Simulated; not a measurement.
# HoC2, r2SCAN: a self-consistent calculation at fixed positions

Program: an electronic-structure code (development build), plane waves with its own PAW datasets. The cell is a known structure type with other elements put in, at an estimated volume. It was generated, and needn't be a real material.

## Input

Lengths are in Å, energies in eV and positions fractional. Keys for the starting density, mixing and convergence are left out.

```yaml
crystal:
  lattice:
    - [1.774837, 3.074106, 0.0]
    - [-1.774837, 3.074106, 0.0]
    - [0.0, 0.0, 3.541091]
  atoms:
    - { symbol: Ho, position: [0.0, 0.0, 0.0] }
    - { symbol: C, position: [0.3333, 0.3334, 0.5] }
    - { symbol: C, position: [0.6666, 0.6667, 0.5] }
kpoints:
  mp_grid: { grid: [6, 6, 5], shift: [0.0, 0.0, 0.5] }
magnetization:
  spin_polarized: false
scf:
  occupations: { method: fermi_dirac }
  lower_state_search: standard
hamiltonian:
  pseudopotentials: { kind: paw }
  xc: r2scan
basis:
  ecutwfc: 500
```

## Result

- Free energy: -11828.5793 eV per cell, -3942.8598 eV per atom (its zero depends on the PAW datasets)
- Energy extrapolated to zero smearing: -11828.4189 eV per cell
- Valence electrons: 29
- k-points at the start of the run: 92 (the crystal's symmetry wasn't imposed)
- Spin: not polarised

Electrons near each atom are the smooth valence density's integral over a sphere (radii in Å: Ho 1.40, C 1.06). The spheres may overlap, only waves up to 11 Å⁻¹ are summed, and the values aren't ionic charges.

| Atom | Electrons |
|---|---|
| Ho 1 | 18.97 |
| C 2 | 3.45 |
| C 3 | 3.45 |

Long-wave Fourier components of the smooth valence density, as the integral over the cell of the density times exp(-iG·r), in electrons:

| h k l | d, Å | Re | Im |
|---|---|---|---|
| 0 0 1 | 3.541 | 9.73 | 0.00 |
| 0 1 0 | 3.074 | 11.4 | 0.00 |
| 1 0 0 | 3.074 | 11.4 | 0.00 |
| 1 1 0 | 3.074 | 11.4 | 0.00 |
| 0 1 1 | 2.321 | 12.5 | 0.00 |
| 0 1 -1 | 2.321 | 12.5 | 0.00 |
| 1 0 1 | 2.321 | 12.5 | 0.00 |
| 1 0 -1 | 2.321 | 12.5 | 0.00 |
| 1 1 1 | 2.321 | 12.5 | 0.00 |
| 1 1 -1 | 2.321 | 12.5 | 0.00 |
| 1 -1 0 | 1.775 | 9.64 | 0.00 |
| 1 2 0 | 1.775 | 9.64 | 0.00 |
| 2 1 0 | 1.775 | 9.64 | 0.00 |
| 0 0 2 | 1.770 | 9.11 | 0.00 |

This state isn't known to be the ground state. Spin polarisation was switched off, and a magnetic state may lie much lower.
